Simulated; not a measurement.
# MnBi, a composed functional: a self-consistent calculation at fixed positions

Program: an electronic-structure code (development build), plane waves with its own PAW datasets. The cell is a known structure type with other elements put in, at an estimated volume. It was generated, and needn't be a real material.

## Input

Lengths are in Å, energies in eV and positions fractional. Keys for the starting density, mixing and convergence are left out.

```yaml
crystal:
  lattice:
    - [3.474112, 0.0, 0.0]
    - [0.0, 3.474112, 0.0]
    - [0.0, 0.0, 3.474112]
  atoms:
    - { symbol: Mn, position: [0.5, 0.5, 0.5] }
    - { symbol: Bi, position: [0.0, 0.0, 0.0] }
kpoints:
  mp_grid: { grid: [5, 5, 5], shift: [0.0, 0.0, 0.0] }
magnetization:
  spin_polarized: false
scf:
  occupations: { method: fermi_dirac }
  lower_state_search: "off"
hamiltonian:
  pseudopotentials: { kind: paw }
  xc: { exchange: pbe, correlation: pbe }
basis:
  ecutwfc: 420
```

## Result

- Free energy: -16293.4344 eV per cell, -8146.7172 eV per atom (its zero depends on the PAW datasets)
- Energy extrapolated to zero smearing: -16293.3623 eV per cell
- Valence electrons: 30
- k-points at the start of the run: 10
- Spin: not polarised

Electrons near each atom are the smooth valence density's integral over a sphere (radii in Å: Mn 1.40, Bi 1.40). The spheres may overlap, only waves up to 11 Å⁻¹ are summed, and the values aren't ionic charges.

| Atom | Electrons |
|---|---|
| Mn 1 | 14.15 |
| Bi 2 | 12.85 |

Long-wave Fourier components of the smooth valence density, as the integral over the cell of the density times exp(-iG·r), in electrons:

| h k l | d, Å | Re | Im |
|---|---|---|---|
| 0 0 1 | 3.474 | -2.20 | 0.00 |
| 0 1 0 | 3.474 | -2.20 | 0.00 |
| 1 0 0 | 3.474 | -2.20 | 0.00 |
| 0 1 1 | 2.457 | 15.1 | 0.00 |
| 0 1 -1 | 2.457 | 15.1 | 0.00 |
| 1 0 1 | 2.457 | 15.1 | 0.00 |
| 1 0 -1 | 2.457 | 15.1 | 0.00 |
| 1 1 0 | 2.457 | 15.1 | 0.00 |
| 1 -1 0 | 2.457 | 15.1 | 0.00 |
| 1 1 1 | 2.006 | -3.14 | 0.00 |
| 1 1 -1 | 2.006 | -3.14 | 0.00 |
| 1 -1 1 | 2.006 | -3.14 | 0.00 |
| 1 -1 -1 | 2.006 | -3.14 | 0.00 |
| 0 0 2 | 1.737 | 9.67 | 0.00 |

This state isn't known to be the ground state. Spin polarisation was switched off, and a magnetic state may lie much lower.
